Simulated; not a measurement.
# Si2Ir2Tb, r2SCAN: a self-consistent calculation at fixed positions

Program: an electronic-structure code (development build), plane waves with its own PAW datasets. The cell is disordered. It was generated, and needn't be a real material.

## Input

Lengths are in Å, energies in eV and positions fractional. Keys for the starting density, mixing and convergence are left out.

```yaml
crystal:
  lattice:
    - [4.136155, -0.238735, 0.065309]
    - [-0.13983, 4.691231, 1.318307]
    - [-0.333378, -0.141091, 4.612986]
  atoms:
    - { symbol: Si, position: [0.348213, 0.07518, 0.89472] }
    - { symbol: Si, position: [0.366189, 0.212869, 0.336644] }
    - { symbol: Ir, position: [0.839187, 0.016783, 0.221291] }
    - { symbol: Ir, position: [0.856598, 0.558446, 0.058971] }
    - { symbol: Tb, position: [0.334652, 0.645414, 0.600954] }
kpoints:
  mp_grid: { grid: [4, 4, 4], shift: [0.5, 0.0, 0.5] }
magnetization:
  spin_polarized: false
scf:
  occupations: { method: gaussian, width: 0.0106 }
  lower_state_search: standard
hamiltonian:
  pseudopotentials: { kind: paw }
  xc: r2scan
basis:
  ecutwfc: 500
```

## Result

- Free energy: -35127.0410 eV per cell, -7025.4082 eV per atom (its zero depends on the PAW datasets)
- Energy extrapolated to zero smearing: -35127.0407 eV per cell
- Valence electrons: 61
- k-points at the start of the run: 32
- Spin: not polarised

Electrons near each atom are the smooth valence density's integral over a sphere (radii in Å: Si 1.40, Ir 1.40, Tb 1.40). The spheres may overlap, only waves up to 11 Å⁻¹ are summed, and the values aren't ionic charges.

| Atom | Electrons |
|---|---|
| Si 1 | 3.58 |
| Si 2 | 3.93 |
| Ir 3 | 16.34 |
| Ir 4 | 15.99 |
| Tb 5 | 17.02 |

Long-wave Fourier components of the smooth valence density, as the integral over the cell of the density times exp(-iG·r), in electrons:

| h k l | d, Å | Re | Im |
|---|---|---|---|
| 0 1 0 | 4.718 | -5.67 | 12.0 |
| 0 0 1 | 4.486 | 3.42 | -9.62 |
| 1 0 0 | 4.128 | 4.90 | 5.35 |
| 0 1 1 | 3.727 | -7.64 | -16.4 |
| 1 -1 0 | 3.218 | -2.48 | 8.44 |
| 1 0 -1 | 3.094 | -5.73 | 27.9 |
| 1 1 0 | 3.006 | 7.21 | 4.27 |
| 1 0 1 | 2.984 | 28.1 | 5.84 |
| 0 1 -1 | 2.921 | 4.95 | 5.96 |
| 1 -1 -1 | 2.890 | 2.15 | -9.58 |
| 1 1 1 | 2.657 | -9.74 | -0.61 |
| 1 -1 1 | 2.406 | -0.03 | -17.5 |
| 1 1 -1 | 2.363 | -16.6 | -7.07 |
| 0 2 0 | 2.359 | 10.4 | -16.1 |

This state isn't known to be the ground state. Spin polarisation was switched off, and a magnetic state may lie much lower.
